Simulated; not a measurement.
# O2Sb4Tl4F4, PBE: a self-consistent calculation at fixed positions

Program: an electronic-structure code (development build), plane waves with its own PAW datasets. The cell is a known structure type with other elements put in, then strained and with its atoms displaced. It was generated, and needn't be a real material.

## Input

Lengths are in Å, energies in eV and positions fractional. Keys for the starting density, mixing and convergence are left out.

```yaml
crystal:
  lattice:
    - [4.594505, 1.4e-05, 0.008336]
    - [-2.297241, 3.958264, -0.006007]
    - [0.03547, -0.009031, 19.526679]
  atoms:
    - { symbol: O, position: [0.300761, 0.653515, 0.747656] }
    - { symbol: O, position: [0.633119, 0.355016, 0.249789] }
    - { symbol: Sb, position: [0.327676, 0.670312, 0.386228] }
    - { symbol: Sb, position: [0.677819, 0.33737, 0.880414] }
    - { symbol: Sb, position: [0.311171, 0.667022, 0.117765] }
    - { symbol: Sb, position: [0.616838, 0.318244, 0.60621] }
    - { symbol: Tl, position: [0.051536, 0.998772, 0.245192] }
    - { symbol: Tl, position: [0.010845, 0.014861, 0.742874] }
    - { symbol: Tl, position: [0.017483, 0.9833, 0.995738] }
    - { symbol: Tl, position: [0.024019, 0.975738, 0.503876] }
    - { symbol: F, position: [0.322467, 0.671287, 0.650624] }
    - { symbol: F, position: [0.660198, 0.361697, 0.149351] }
    - { symbol: F, position: [0.302042, 0.635773, 0.851287] }
    - { symbol: F, position: [0.704332, 0.34483, 0.346953] }
kpoints:
  mp_grid: { grid: [5, 5, 1], shift: [0.0, 0.0, 0.0] }
magnetization:
  spin_polarized: false
scf:
  occupations: { method: fermi_dirac }
  lower_state_search: "off"
hamiltonian:
  pseudopotentials: { kind: paw }
  xc: pbe
basis:
  ecutwfc: 420
```

## Result

- Free energy: -76068.3216 eV per cell, -5433.4515 eV per atom (its zero depends on the PAW datasets)
- Energy extrapolated to zero smearing: -76068.1486 eV per cell
- Valence electrons: 152
- k-points at the start of the run: 13
- Spin: not polarised

Electrons near each atom are the smooth valence density's integral over a sphere (radii in Å: O 0.95, Sb 1.40, Tl 1.40, F 0.96). The spheres may overlap, only waves up to 11 Å⁻¹ are summed, and the values aren't ionic charges.

| Atom | Electrons |
|---|---|
| O 1 | 5.29 |
| O 2 | 5.32 |
| Sb 3 | 12.70 |
| Sb 4 | 12.71 |
| Sb 5 | 12.71 |
| Sb 6 | 12.76 |
| Tl 7 | 11.14 |
| Tl 8 | 11.11 |
| Tl 9 | 11.15 |
| Tl 10 | 11.18 |
| F 11 | 6.55 |
| F 12 | 6.56 |
| F 13 | 6.56 |
| F 14 | 6.55 |

Long-wave Fourier components of the smooth valence density, as its integral over the cell times exp(-iG·r), in electrons:

| h k l | d, Å | Re | Im |
|---|---|---|---|
| 0 0 1 | 19.527 | -1.13 | 0.15 |
| 0 0 2 | 9.763 | -12.8 | -1.72 |
| 0 0 3 | 6.509 | -2.67 | 2.74 |
| 0 0 4 | 4.882 | -15.3 | 0.59 |
| 1 0 0 | 3.974 | -1.73 | -9.48 |
| 1 -1 0 | 3.974 | -3.60 | -10.3 |
| 0 1 0 | 3.958 | -5.76 | 1.73 |
| 0 0 5 | 3.905 | 0.38 | 3.93 |
| 1 -1 1 | 3.897 | -5.52 | 1.43 |
| 1 0 1 | 3.896 | 3.72 | 1.91 |
| 1 0 -1 | 3.892 | 2.18 | 0.19 |
| 1 -1 -1 | 3.891 | 4.22 | 0.60 |
| 0 1 -1 | 3.880 | -2.89 | -1.35 |
| 0 1 1 | 3.879 | -0.56 | 1.45 |

This state isn't known to be the ground state.
